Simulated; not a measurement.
# Cl2, PBE: a self-consistent calculation at fixed positions

Program: an electronic-structure code (development build), plane waves with its own PAW datasets. The system is an isolated atom, molecule or cluster in a periodic box.

## Input

Lengths are in Å, energies in eV and positions fractional. Keys for the starting density, mixing and convergence are left out.

```yaml
crystal:
  lattice:
    - [11.312202, 0.0, 0.0]
    - [0.0, 12.068982, 0.0]
    - [0.0, 0.0, 11.157851]
  atoms:
    - { symbol: Cl, position: [0.198766, 0.425124, 0.022354] }
    - { symbol: Cl, position: [0.300912, 0.554051, 0.072871] }
kpoints:
  mp_grid: { grid: [1, 1, 1], shift: [0.0, 0.0, 0.0] }
magnetization:
  spin_polarized: false
scf:
  occupations: { method: gaussian, width: 0.0234 }
  lower_state_search: "off"
hamiltonian:
  pseudopotentials: { kind: paw }
  xc: pbe
basis:
  ecutwfc: 420
```

## Result

- Free energy: -2158.8868 eV per cell, -1079.4434 eV per atom (its zero depends on the PAW datasets)
- Energy extrapolated to zero smearing: -2158.8868 eV per cell
- Valence electrons: 14
- k-points at the start of the run: 1
- Spin: not polarised

Electrons near each atom are the smooth valence density's integral over a sphere (radii in Å: Cl 1.28). The spheres may overlap, only waves up to 11 Å⁻¹ are summed, and the values aren't ionic charges.

| Atom | Electrons |
|---|---|
| Cl 1 | 6.18 |
| Cl 2 | 6.18 |

Long-wave Fourier components of the smooth valence density, as its integral over the cell times exp(-iG·r), in electrons:

| h k l | d, Å | Re | Im |
|---|---|---|---|
| 0 1 0 | 12.069 | -12.3 | -0.81 |
| 1 0 0 | 11.312 | 0.01 | -12.6 |
| 0 0 1 | 11.158 | 12.5 | -3.85 |
| 1 1 0 | 8.254 | -0.64 | 9.54 |
| 1 -1 0 | 8.254 | 0.81 | 12.6 |
| 0 1 1 | 8.193 | -10.5 | 2.49 |
| 0 1 -1 | 8.193 | -11.5 | -4.37 |
| 1 0 1 | 7.944 | -3.29 | -10.7 |
| 1 0 -1 | 7.944 | 3.66 | -11.8 |
| 1 1 1 | 6.636 | 1.78 | 7.51 |
| 1 1 -1 | 6.636 | -3.64 | 9.50 |
| 1 -1 1 | 6.636 | 4.24 | 11.1 |
| 1 -1 -1 | 6.636 | -2.70 | 11.3 |
| 0 2 0 | 6.035 | 8.04 | 1.06 |

This state isn't known to be the ground state.
